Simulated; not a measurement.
# Sr2As2, revPBE0: a self-consistent calculation at fixed positions

Program: an electronic-structure code (development build), plane waves with its own PAW datasets. The system is an isolated atom, molecule or cluster in a periodic box.

## Input

Lengths are in Å, energies in eV and positions fractional. Keys for the starting density, mixing and convergence are left out.

```yaml
crystal:
  lattice:
    - [16.154433, 0.0, 0.0]
    - [0.0, 16.154433, 0.0]
    - [0.0, 0.0, 16.154433]
  atoms:
    - { symbol: Sr, position: [0.5, 0.5, 0.5] }
    - { symbol: Sr, position: [0.458577097, 0.5, 0.725038301] }
    - { symbol: As, position: [0.629149068, 0.5, 0.647020102] }
    - { symbol: As, position: [0.393801342, 0.629935876, 0.601282468] }
kpoints:
  mp_grid: { grid: [1, 1, 1], shift: [0, 0, 0] }
magnetization:
  spin_polarized: false
scf:
  occupations: { method: fermi_dirac }
hamiltonian:
  pseudopotentials: { kind: paw }
  xc: revpbe0
total_charge: -1
basis:
  ecutwfc: 420
```

## Result

- Free energy: -16819.9308 eV per cell, -4204.9827 eV per atom (its zero depends on the PAW datasets)
- Valence electrons: 51
- k-points at the start of the run: 1
- Spin: not polarised

Electrons near each atom are the smooth valence density's integral over a sphere (radii in Å: Sr 1.40, As 1.40). The spheres may overlap, only waves up to 11 Å⁻¹ are summed, and the values aren't ionic charges.

| Atom | Electrons |
|---|---|
| Sr 1 | 7.98 |
| Sr 2 | 8.01 |
| As 3 | 13.75 |
| As 4 | 13.74 |

Long-wave Fourier components of the smooth valence density, as its integral over the cell times exp(-iG·r), in electrons:

| h k l | d, Å | Re | Im |
|---|---|---|---|
| 0 0 1 | 16.154 | -32.7 | 30.9 |
| 0 1 0 | 16.154 | -44.7 | 11.2 |
| 1 0 0 | 16.154 | -41.0 | -0.74 |
| 0 1 1 | 11.423 | 21.5 | -36.1 |
| 0 1 -1 | 11.423 | 34.5 | 18.4 |
| 1 0 1 | 11.423 | 25.3 | -22.7 |
| 1 0 -1 | 11.423 | 27.3 | 25.4 |
| 1 1 0 | 11.423 | 43.1 | -10.9 |
| 1 -1 0 | 11.423 | 29.2 | 6.38 |
| 1 1 1 | 9.327 | -20.4 | 33.1 |
| 1 1 -1 | 9.327 | -35.8 | -17.5 |
| 1 -1 1 | 9.327 | -19.5 | 11.4 |
| 1 -1 -1 | 9.327 | -14.9 | -23.1 |
| 0 0 2 | 8.077 | 0.78 | -30.9 |

This state isn't known to be the ground state.
